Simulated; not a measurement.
# Ti4Se4, revPBE: a self-consistent calculation at fixed positions

Program: an electronic-structure code (development build), plane waves with its own PAW datasets. The cell matches entry 1538229 of the Crystallography Open Database, at 0.993 times its volume per atom.

## Input

Lengths are in Å, energies in eV and positions fractional. Keys for the starting density, mixing and convergence are left out.

```yaml
crystal:
  lattice:
    - [6.447124, 0.0, 0.0]
    - [0.0, 3.485957, 0.0]
    - [0.0, 0.0, 6.207677]
  atoms:
    - { symbol: Ti, position: [0.01, 0.25, 0.81], spin: 1, spin_axis: [1.0, 0.0, 0.0] }
    - { symbol: Ti, position: [0.49, 0.75, 0.31], spin: 1, spin_axis: [-0.5, 0.86602, 0.0] }
    - { symbol: Ti, position: [0.51, 0.25, 0.69], spin: 1, spin_axis: [-0.49999, -0.86603, 0.0] }
    - { symbol: Ti, position: [0.99, 0.75, 0.19], spin: 1, spin_axis: [1.0, 1.0e-05, 0.0] }
    - { symbol: Se, position: [0.22, 0.25, 0.42] }
    - { symbol: Se, position: [0.28, 0.75, 0.92] }
    - { symbol: Se, position: [0.72, 0.25, 0.08] }
    - { symbol: Se, position: [0.78, 0.75, 0.58] }
kpoints:
  mp_grid: { grid: [3, 5, 3], shift: [0.0, 0.5, 0.5] }
magnetization:
  noncollinear: true
  spin_orbit: false
scf:
  occupations: { method: gaussian, width: 0.0121 }
hamiltonian:
  pseudopotentials: { kind: paw }
  xc: revpbe
basis:
  ecutwfc: 420
```

## Result

- Free energy: -31913.1875 eV per cell, -3989.1484 eV per atom (its zero depends on the PAW datasets)
- Energy extrapolated to zero smearing: -31913.1875 eV per cell
- Valence electrons: 112
- k-points at the start of the run: 15
- Spin: spinor wavefunctions
- Total spin moment of the cell: about (0.0, 0.0, 0.0) μB

Electrons near each atom are the smooth valence density's integral over a sphere (radii in Å: Ti 1.40, Se 1.40). The spheres may overlap, only waves up to 11 Å⁻¹ are summed, and the values aren't ionic charges. The spin moments are the program's own, under a smooth weight round each atom that overlaps its neighbours', so an atom can show some of a neighbour's spin and they needn't add up to the total.

| Atom | Electrons | Spin moment (x, y, z), μB |
|---|---|---|
| Ti 1 | 11.05 | 0.09, 0.00, 0.00 |
| Ti 2 | 11.05 | -0.09, 0.00, 0.00 |
| Ti 3 | 11.05 | -0.09, 0.00, 0.00 |
| Ti 4 | 11.05 | 0.09, 0.00, 0.00 |
| Se 5 | 15.28 | 0.00, 0.00, 0.00 |
| Se 6 | 15.28 | 0.00, 0.00, 0.00 |
| Se 7 | 15.28 | 0.00, 0.00, 0.00 |
| Se 8 | 15.28 | 0.00, 0.00, 0.00 |

Long-wave Fourier components of the smooth valence density, as its integral over the cell times exp(-iG·r), in electrons:

| h k l | d, Å | Re | Im |
|---|---|---|---|
| 1 0 1 | 4.472 | 5.22 | 0.00 |
| 1 0 -1 | 4.472 | 5.22 | 0.00 |
| 2 0 0 | 3.224 | -11.8 | 0.00 |
| 0 0 2 | 3.104 | 2.24 | 0.00 |
| 0 1 1 | 3.039 | 6.27 | 0.00 |
| 0 1 -1 | 3.039 | -6.27 | 0.00 |
| 2 0 1 | 2.861 | -4.22 | 0.00 |
| 2 0 -1 | 2.861 | 4.22 | 0.00 |
| 1 0 2 | 2.797 | 35.6 | 0.00 |
| 1 0 -2 | 2.797 | -35.6 | 0.00 |
| 1 1 1 | 2.749 | 34.6 | 0.00 |
| 1 1 -1 | 2.749 | 34.6 | 0.00 |
| 1 -1 1 | 2.749 | -34.6 | 0.00 |
| 1 -1 -1 | 2.749 | -34.6 | 0.00 |

This state isn't known to be the ground state.
